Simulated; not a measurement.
# S2Zn2F2, PBE: a self-consistent calculation at fixed positions

Program: an electronic-structure code (development build), plane waves with its own PAW datasets. The cell is a known structure type with other elements put in, then strained and with its atoms displaced. It was generated, and needn't be a real material.

## Input

Lengths are in Å, energies in eV and positions fractional. Keys for the starting density, mixing and convergence are left out.

```yaml
crystal:
  lattice:
    - [3.650571, -0.049907, -0.069191]
    - [-0.049907, 3.690465, 0.009386]
    - [-0.120388, 0.016332, 6.424726]
  atoms:
    - { symbol: S, position: [0.264106, 0.284827, 0.677786] }
    - { symbol: S, position: [0.732981, 0.746812, 0.349729] }
    - { symbol: Zn, position: [0.295612, 0.289451, 0.270025] }
    - { symbol: Zn, position: [0.66495, 0.702246, 0.783128] }
    - { symbol: F, position: [0.75984, 0.288594, 0.010736] }
    - { symbol: F, position: [0.316083, 0.797944, 0.055841] }
kpoints:
  mp_grid: { grid: [5, 5, 3], shift: [0.0, 0.0, 0.0] }
magnetization:
  spin_polarized: false
scf:
  occupations: { method: fermi_dirac }
  lower_state_search: "off"
hamiltonian:
  pseudopotentials: { kind: paw }
  xc: pbe
basis:
  ecutwfc: 420
```

## Result

- Free energy: -10056.9492 eV per cell, -1676.1582 eV per atom (its zero depends on the PAW datasets)
- Energy extrapolated to zero smearing: -10056.8749 eV per cell
- Valence electrons: 50
- k-points at the start of the run: 38
- Spin: not polarised

Electrons near each atom are the smooth valence density's integral over a sphere (radii in Å: S 1.32, Zn 1.40, F 0.96). The spheres may overlap, only waves up to 11 Å⁻¹ are summed, and the values aren't ionic charges.

| Atom | Electrons |
|---|---|
| S 1 | 5.19 |
| S 2 | 5.09 |
| Zn 3 | 11.02 |
| Zn 4 | 11.15 |
| F 5 | 6.65 |
| F 6 | 6.64 |

Long-wave Fourier components of the smooth valence density, as its integral over the cell times exp(-iG·r), in electrons:

| h k l | d, Å | Re | Im |
|---|---|---|---|
| 0 0 1 | 6.421 | 8.66 | -2.43 |
| 0 1 0 | 3.689 | -5.54 | -0.24 |
| 1 0 0 | 3.648 | -10.0 | -0.45 |
| 1 0 -1 | 3.224 | 9.98 | 4.12 |
| 0 0 2 | 3.211 | -8.95 | 1.71 |
| 0 1 1 | 3.205 | -9.83 | 0.48 |
| 0 1 -1 | 3.193 | 10.4 | 3.29 |
| 1 0 1 | 3.122 | -14.0 | 1.79 |
| 1 -1 0 | 2.630 | 9.12 | 1.58 |
| 1 1 0 | 2.559 | -6.63 | -6.20 |
| 1 -1 -1 | 2.460 | -8.41 | -1.99 |
| 1 0 -2 | 2.456 | 10.4 | 3.89 |
| 0 1 2 | 2.427 | 2.60 | -2.07 |
| 0 1 -2 | 2.417 | 5.47 | 1.66 |

This state isn't known to be the ground state.
